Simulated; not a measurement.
# SO4Zn, r2SCAN: a self-consistent calculation at fixed positions

Program: an electronic-structure code (development build), plane waves with its own PAW datasets. The cell is strained, with displaced atoms. It was generated, and needn't be a real material.

## Input

Lengths are in Å, energies in eV and positions fractional. Keys for the starting density, mixing and convergence are left out.

```yaml
crystal:
  lattice:
    - [-0.002884, 3.55845, 3.556909]
    - [3.556561, 0.000447, 3.553578]
    - [3.556227, 3.554785, 0.000781]
  atoms:
    - { symbol: S, position: [0.009753, 0.992973, 0.004258] }
    - { symbol: O, position: [0.848136, 0.907848, 0.880625] }
    - { symbol: O, position: [0.894079, 0.8646, 0.351908] }
    - { symbol: O, position: [0.402656, 0.824698, 0.885588] }
    - { symbol: O, position: [0.904343, 0.361257, 0.848177] }
    - { symbol: Zn, position: [0.751336, 0.767826, 0.738368] }
kpoints:
  mp_grid: { grid: [5, 5, 5], shift: [0.0, 0.0, 0.0] }
magnetization:
  spin_polarized: false
scf:
  occupations: { method: fermi_dirac, width: 0.0637 }
  lower_state_search: "off"
hamiltonian:
  pseudopotentials: { kind: paw }
  xc: r2scan
basis:
  ecutwfc: 500
```

## Result

- Free energy: -6496.6817 eV per cell, -1082.7803 eV per atom (its zero depends on the PAW datasets)
- Energy extrapolated to zero smearing: -6496.6817 eV per cell
- Valence electrons: 42
- k-points at the start of the run: 63
- Spin: not polarised

Electrons near each atom are the smooth valence density's integral over a sphere (radii in Å: S 1.32, O 0.95, Zn 1.40). The spheres may overlap, only waves up to 11 Å⁻¹ are summed, and the values aren't ionic charges.

| Atom | Electrons |
|---|---|
| S 1 | 9.33 |
| O 2 | 6.16 |
| O 3 | 6.25 |
| O 4 | 6.18 |
| O 5 | 6.06 |
| Zn 6 | 16.46 |

Long-wave Fourier components of the smooth valence density, as the integral over the cell of the density times exp(-iG·r), in electrons:

| h k l | d, Å | Re | Im |
|---|---|---|---|
| 1 0 0 | 4.110 | 10.5 | 16.7 |
| 1 1 1 | 4.106 | 11.4 | -15.8 |
| 0 1 0 | 4.105 | 11.2 | 17.1 |
| 0 0 1 | 4.105 | 10.3 | 16.5 |
| 0 1 1 | 3.558 | -3.94 | 0.44 |
| 1 0 1 | 3.556 | -7.82 | -0.71 |
| 1 1 0 | 3.555 | -5.45 | 1.09 |
| 1 -1 0 | 2.516 | 9.27 | 4.34 |
| 2 1 1 | 2.516 | 8.97 | -1.17 |
| 1 0 -1 | 2.516 | 8.83 | 0.25 |
| 1 1 2 | 2.514 | 9.01 | 0.54 |
| 1 2 1 | 2.514 | 8.83 | 1.37 |
| 0 1 -1 | 2.513 | 8.54 | 0.15 |
| 1 -1 -1 | 2.146 | 0.50 | 1.27 |

This state isn't known to be the ground state.
